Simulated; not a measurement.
# RhCe2In8, PBE: a self-consistent calculation at fixed positions

Program: an electronic-structure code (development build), plane waves with its own PAW datasets. The cell is strained, with displaced atoms. It was generated, and needn't be a real material.

## Input

Lengths are in Å, energies in eV and positions fractional. Keys for the starting density, mixing and convergence are left out.

```yaml
crystal:
  lattice:
    - [4.521134, -0.084461, 0.021689]
    - [-0.084461, 4.688835, 0.108578]
    - [0.056916, 0.284928, 12.234705]
  atoms:
    - { symbol: Rh, position: [0.99654, 0.01631, 0.003619] }
    - { symbol: Ce, position: [0.968015, 0.027012, 0.30568] }
    - { symbol: Ce, position: [0.029888, 0.008308, 0.710105] }
    - { symbol: In, position: [0.525833, 0.998268, 0.49849] }
    - { symbol: In, position: [0.980555, 0.476688, 0.483421] }
    - { symbol: In, position: [0.478191, 0.998166, 0.123067] }
    - { symbol: In, position: [0.018415, 0.51284, 0.11673] }
    - { symbol: In, position: [0.497845, 0.004237, 0.885874] }
    - { symbol: In, position: [0.005908, 0.492076, 0.896316] }
    - { symbol: In, position: [0.475982, 0.481731, 0.305241] }
    - { symbol: In, position: [0.558259, 0.514898, 0.707065] }
kpoints:
  mp_grid: { grid: [4, 4, 2], shift: [0.0, 0.5, 0.0] }
magnetization:
  spin_polarized: false
scf:
  occupations: { method: fermi_dirac }
  lower_state_search: "off"
hamiltonian:
  pseudopotentials: { kind: paw }
  xc: pbe
basis:
  ecutwfc: 420
```

## Result

- Free energy: -64340.4373 eV per cell, -5849.1307 eV per atom (its zero depends on the PAW datasets)
- Energy extrapolated to zero smearing: -64340.2093 eV per cell
- Valence electrons: 145
- k-points at the start of the run: 16
- Spin: not polarised

Electrons near each atom are the smooth valence density's integral over a sphere (radii in Å: Rh 1.40, Ce 1.40, In 1.40). The spheres may overlap, only waves up to 11 Å⁻¹ are summed, and the values aren't ionic charges.

| Atom | Electrons |
|---|---|
| Rh 1 | 16.48 |
| Ce 2 | 9.45 |
| Ce 3 | 9.39 |
| In 4 | 11.48 |
| In 5 | 11.49 |
| In 6 | 11.62 |
| In 7 | 11.61 |
| In 8 | 11.64 |
| In 9 | 11.65 |
| In 10 | 11.55 |
| In 11 | 11.51 |

Long-wave Fourier components of the smooth valence density, as its integral over the cell times exp(-iG·r), in electrons:

| h k l | d, Å | Re | Im |
|---|---|---|---|
| 0 0 1 | 12.224 | 14.9 | -2.47 |
| 0 0 2 | 6.112 | 9.62 | 4.34 |
| 0 1 0 | 4.683 | 9.57 | -4.61 |
| 1 0 0 | 4.519 | 9.70 | 2.30 |
| 0 1 1 | 4.443 | 12.6 | 1.52 |
| 0 1 -1 | 4.306 | 16.2 | -0.19 |
| 1 0 1 | 4.253 | 12.4 | -6.13 |
| 1 0 -1 | 4.224 | 18.8 | -4.20 |
| 0 0 3 | 4.075 | -0.27 | -5.33 |
| 0 1 2 | 3.804 | 18.7 | -3.54 |
| 1 0 2 | 3.652 | 17.2 | 1.40 |
| 0 1 -2 | 3.636 | 11.9 | 0.78 |
| 1 0 -2 | 3.615 | 18.9 | 0.36 |
| 1 -1 0 | 3.313 | -11.3 | 2.02 |

This state isn't known to be the ground state.
